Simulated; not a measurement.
# F6CrCs2, PBE +U: a self-consistent calculation at fixed positions

Program: an electronic-structure code (development build), plane waves with its own PAW datasets. The cell is strained, with displaced atoms. It was generated, and needn't be a real material.

## Input

Lengths are in Å, energies in eV and positions fractional. Keys for the starting density, mixing and convergence are left out.

```yaml
crystal:
  lattice:
    - [0.043313, 4.617143, 4.510036]
    - [4.605918, -0.031593, 4.584943]
    - [4.539, 4.625132, 0.035325]
  atoms:
    - { symbol: F, position: [0.815307, 0.183836, 0.186675] }
    - { symbol: F, position: [0.189282, 0.806805, 0.195628] }
    - { symbol: F, position: [0.186163, 0.807523, 0.815568] }
    - { symbol: F, position: [0.801602, 0.20216, 0.802401] }
    - { symbol: F, position: [0.199201, 0.180764, 0.807795] }
    - { symbol: F, position: [0.812636, 0.807456, 0.190638] }
    - { symbol: Cr, position: [0.994634, 0.006104, 0.003802], spin: 3.0 }
    - { symbol: Cs, position: [0.245765, 0.261562, 0.252046] }
    - { symbol: Cs, position: [0.745374, 0.751854, 0.748991] }
kpoints:
  mp_grid: { grid: [4, 4, 4], shift: [0.5, 0.0, 0.5] }
magnetization:
  spin_polarized: true
scf:
  occupations: { method: fermi_dirac }
hamiltonian:
  pseudopotentials: { kind: paw }
  xc: pbe
  hubbard:
    sites: [{ species: Cr, l: d, u_eff: 5.19 }]
    projectors: all-electron-ortho-atomic
basis:
  ecutwfc: 420
```

## Result

- Free energy: -19572.5883 eV per cell, -2174.7320 eV per atom (its zero depends on the PAW datasets)
- Energy extrapolated to zero smearing: -19572.5882 eV per cell
- Valence electrons: 74
- k-points at the start of the run: 32
- Spin: collinear
- Total spin moment of the cell: about 2.0 μB

Electrons near each atom are the smooth valence density's integral over a sphere (radii in Å: F 0.96, Cr 1.40, Cs 1.40). The spheres may overlap, only waves up to 11 Å⁻¹ are summed, and the values aren't ionic charges. The spin moments are the program's own, from other spheres that don't overlap.

| Atom | Electrons | Spin moment, μB |
|---|---|---|
| F 1 | 6.84 | 0.00 |
| F 2 | 6.76 | 0.02 |
| F 3 | 6.77 | 0.00 |
| F 4 | 6.74 | 0.02 |
| F 5 | 6.78 | 0.00 |
| F 6 | 6.78 | 0.00 |
| Cr 7 | 16.88 | 1.46 |
| Cs 8 | 6.68 | 0.00 |
| Cs 9 | 6.68 | 0.00 |

Eigenvalues of the Hubbard occupation matrices (spin up; spin down):

- Cr 7 3d: 0.26 0.32 0.36 0.97 0.97; 0.15 0.15 0.20 0.28 0.31

Long-wave Fourier components of the smooth valence density, as its integral over the cell times exp(-iG·r), in electrons:

| h k l | d, Å | Re | Im |
|---|---|---|---|
| 0 1 0 | 5.346 | 25.7 | -0.17 |
| 1 1 1 | 5.298 | 26.7 | -0.14 |
| 0 0 1 | 5.242 | 25.7 | -0.20 |
| 1 0 0 | 5.229 | 25.9 | 0.28 |
| 1 0 1 | 4.637 | 15.9 | -1.07 |
| 0 1 1 | 4.550 | 17.1 | -0.12 |
| 1 1 0 | 4.529 | 16.8 | 0.40 |
| 1 -1 0 | 3.256 | 10.9 | 0.05 |
| 0 1 -1 | 3.254 | 10.6 | 0.03 |
| 1 2 1 | 3.249 | 11.7 | -1.98 |
| 1 1 2 | 3.239 | 11.0 | -0.70 |
| 2 1 1 | 3.226 | 10.7 | 0.21 |
| 1 0 -1 | 3.171 | 11.2 | 1.33 |
| 1 -1 1 | 2.802 | 7.93 | -0.61 |

This state isn't known to be the ground state.
